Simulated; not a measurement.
# Ni4Os2, r2SCAN +U: a self-consistent calculation at fixed positions

Program: an electronic-structure code (development build), plane waves with its own PAW datasets. The cell is a known structure type with other elements put in, at an estimated volume. It was generated, and needn't be a real material.

## Input

Lengths are in Å, energies in eV and positions fractional. Keys for the starting density, mixing and convergence are left out.

```yaml
crystal:
  lattice:
    - [0.0, 3.292591, 3.292591]
    - [3.292591, 0.0, 3.292591]
    - [3.292591, 3.292591, 0.0]
  atoms:
    - { symbol: Ni, position: [0.625, 0.625, 0.625] }
    - { symbol: Ni, position: [0.125, 0.625, 0.625] }
    - { symbol: Ni, position: [0.625, 0.625, 0.125] }
    - { symbol: Ni, position: [0.625, 0.125, 0.625] }
    - { symbol: Os, position: [0.0, 0.0, 0.0] }
    - { symbol: Os, position: [0.25, 0.25, 0.25] }
kpoints:
  mp_grid: { grid: [5, 5, 5], shift: [0.0, 0.0, 0.0] }
magnetization:
  spin_polarized: false
scf:
  occupations: { method: cold, width: 0.1708 }
  lower_state_search: "off"
hamiltonian:
  pseudopotentials: { kind: paw }
  xc: r2scan
  hubbard:
    projectors: atomic
    sites:
      - { species: Ni, l: d, u_eff: 2.79 }
      - { species: Os, l: d, u_eff: 1.03 }
basis:
  ecutwfc: 500
```

## Result

- Free energy: -46168.1033 eV per cell, -7694.6839 eV per atom (its zero depends on the PAW datasets)
- Energy extrapolated to zero smearing: -46168.1045 eV per cell
- Valence electrons: 104
- k-points at the start of the run: 10
- Spin: not polarised

Electrons near each atom are the smooth valence density's integral over a sphere (radii in Å: Ni 1.38, Os 1.40). The spheres may overlap, only waves up to 11 Å⁻¹ are summed, and the values aren't ionic charges.

| Atom | Electrons |
|---|---|
| Ni 1 | 18.21 |
| Ni 2 | 18.21 |
| Ni 3 | 18.21 |
| Ni 4 | 18.21 |
| Os 5 | 14.65 |
| Os 6 | 14.65 |

Eigenvalues of the Hubbard occupation matrices (for one spin):

- Ni 1 3d: 0.89 0.89 0.91 0.91 0.92
- Ni 2 3d: 0.89 0.89 0.91 0.91 0.92
- Ni 3 3d: 0.89 0.89 0.91 0.91 0.92
- Ni 4 3d: 0.89 0.89 0.91 0.91 0.92
- Os 5 5d: 0.76 0.76 0.78 0.78 0.78
- Os 6 5d: 0.76 0.76 0.78 0.78 0.78

Long-wave Fourier components of the smooth valence density, as its integral over the cell times exp(-iG·r), in electrons:

| h k l | d, Å | Re | Im |
|---|---|---|---|
| 0 0 1 | 3.802 | -10.2 | 10.2 |
| 0 1 0 | 3.802 | -10.2 | 10.2 |
| 1 0 0 | 3.802 | -10.2 | 10.2 |
| 1 1 1 | 3.802 | -10.2 | -10.2 |
| 1 2 1 | 2.328 | 13.1 | 0.00 |
| 2 1 1 | 2.328 | 13.1 | 0.00 |
| 0 1 -1 | 2.328 | 13.1 | 0.00 |
| 1 0 -1 | 2.328 | 13.1 | 0.00 |
| 1 1 2 | 2.328 | 13.1 | 0.00 |
| 1 -1 0 | 2.328 | 13.1 | 0.00 |
| 0 1 2 | 1.986 | 19.7 | 19.7 |
| 0 2 1 | 1.986 | 19.7 | 19.7 |
| 1 0 2 | 1.986 | 19.7 | 19.7 |
| 1 1 -1 | 1.986 | 19.7 | -19.7 |

This state isn't known to be the ground state.
